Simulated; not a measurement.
# GdPb2Au2, r2SCAN: a self-consistent calculation at fixed positions

Program: an electronic-structure code (development build), plane waves with its own PAW datasets. The cell is a crystal's, with a point defect. It was generated, and needn't be a real material.

## Input

Lengths are in Å, energies in eV and positions fractional. Keys for the starting density, mixing and convergence are left out.

```yaml
crystal:
  lattice:
    - [-3.344046, 6.67117, 3.318341]
    - [3.337931, -0.009692, 3.331609]
    - [3.334513, 3.333956, -0.006274]
  atoms:
    - { symbol: Gd, position: [0.761042, 0.273911, 0.445683] }
    - { symbol: Pb, position: [0.008404, 0.018276, 0.980474] }
    - { symbol: Pb, position: [0.490917, 0.44301, 0.053888] }
    - { symbol: Au, position: [0.147202, 0.393418, 0.260346] }
    - { symbol: Au, position: [0.634086, 0.85987, 0.264086] }
kpoints:
  mp_grid: { grid: [3, 5, 5], shift: [0.5, 0.5, 0.0] }
magnetization:
  spin_polarized: false
scf:
  occupations: { method: cold, width: 0.0129 }
hamiltonian:
  pseudopotentials: { kind: paw }
  xc: r2scan
basis:
  ecutwfc: 500
```

## Result

- Free energy: -59507.6361 eV per cell, -11901.5272 eV per atom (its zero depends on the PAW datasets)
- Energy extrapolated to zero smearing: -59507.6362 eV per cell
- Valence electrons: 84
- k-points at the start of the run: 38
- Spin: not polarised

Electrons near each atom are the smooth valence density's integral over a sphere (radii in Å: Gd 1.40, Pb 1.40, Au 1.40). The spheres may overlap, only waves up to 11 Å⁻¹ are summed, and the values aren't ionic charges.

| Atom | Electrons |
|---|---|
| Gd 1 | 15.94 |
| Pb 2 | 12.05 |
| Pb 3 | 12.11 |
| Au 4 | 17.88 |
| Au 5 | 18.02 |

Long-wave Fourier components of the smooth valence density, as its integral over the cell times exp(-iG·r), in electrons:

| h k l | d, Å | Re | Im |
|---|---|---|---|
| 1 0 0 | 7.698 | -0.02 | 13.8 |
| 1 0 1 | 4.026 | 3.36 | -8.37 |
| 0 1 0 | 4.024 | -3.55 | -15.0 |
| 0 1 1 | 4.021 | -0.40 | 14.2 |
| 1 -1 0 | 3.859 | 8.08 | 24.7 |
| 0 0 1 | 3.854 | 3.91 | -34.2 |
| 2 0 0 | 3.849 | 0.48 | -25.7 |
| 1 1 1 | 3.844 | 11.2 | 26.1 |
| 1 -1 -1 | 3.338 | 2.10 | -2.84 |
| 2 0 1 | 3.337 | 2.99 | 7.50 |
| 1 1 0 | 3.331 | 1.81 | 2.21 |
| 2 -1 0 | 3.067 | -0.03 | -8.20 |
| 1 0 -1 | 3.061 | -3.07 | -14.9 |
| 2 1 1 | 3.053 | 2.52 | -15.9 |

This state isn't known to be the ground state.
